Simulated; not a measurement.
# ReSi, a composed functional: a self-consistent calculation at fixed positions

Program: an electronic-structure code (development build), plane waves with its own PAW datasets. The cell is a known structure type with other elements put in, at an estimated volume. It was generated, and needn't be a real material.

## Input

Lengths are in Å, energies in eV and positions fractional. Keys for the starting density, mixing and convergence are left out.

```yaml
crystal:
  lattice:
    - [3.097345, 0.0, 0.0]
    - [0.0, 3.097345, 0.0]
    - [0.0, 0.0, 3.097345]
  atoms:
    - { symbol: Re, position: [0.0, 0.0, 0.0] }
    - { symbol: Si, position: [0.5, 0.5, 0.5] }
kpoints:
  mp_grid: { grid: [6, 6, 6], shift: [0.0, 0.0, 0.0] }
magnetization:
  spin_polarized: false
scf:
  occupations: { method: fermi_dirac }
  lower_state_search: "off"
hamiltonian:
  pseudopotentials: { kind: paw }
  xc: { exchange: r2scan, correlation: pbe }
basis:
  ecutwfc: 500
```

## Result

- Free energy: -11517.5273 eV per cell, -5758.7637 eV per atom (its zero depends on the PAW datasets)
- Energy extrapolated to zero smearing: -11517.4979 eV per cell
- Valence electrons: 19
- k-points at the start of the run: 20
- Spin: not polarised

Electrons near each atom are the smooth valence density's integral over a sphere (radii in Å: Re 1.40, Si 1.40). The spheres may overlap, only waves up to 11 Å⁻¹ are summed, and the values aren't ionic charges.

| Atom | Electrons |
|---|---|
| Re 1 | 13.64 |
| Si 2 | 3.63 |

Long-wave Fourier components of the smooth valence density, as the integral over the cell of the density times exp(-iG·r), in electrons:

| h k l | d, Å | Re | Im |
|---|---|---|---|
| 0 0 1 | 3.097 | 7.37 | 0.00 |
| 0 1 0 | 3.097 | 7.37 | 0.00 |
| 1 0 0 | 3.097 | 7.37 | 0.00 |
| 0 1 1 | 2.190 | 5.46 | 0.00 |
| 0 1 -1 | 2.190 | 5.46 | 0.00 |
| 1 0 1 | 2.190 | 5.46 | 0.00 |
| 1 0 -1 | 2.190 | 5.46 | 0.00 |
| 1 1 0 | 2.190 | 5.46 | 0.00 |
| 1 -1 0 | 2.190 | 5.46 | 0.00 |
| 1 1 1 | 1.788 | 3.75 | 0.00 |
| 1 1 -1 | 1.788 | 3.75 | 0.00 |
| 1 -1 1 | 1.788 | 3.75 | 0.00 |
| 1 -1 -1 | 1.788 | 3.75 | 0.00 |
| 0 0 2 | 1.549 | 2.28 | 0.00 |

This state isn't known to be the ground state.
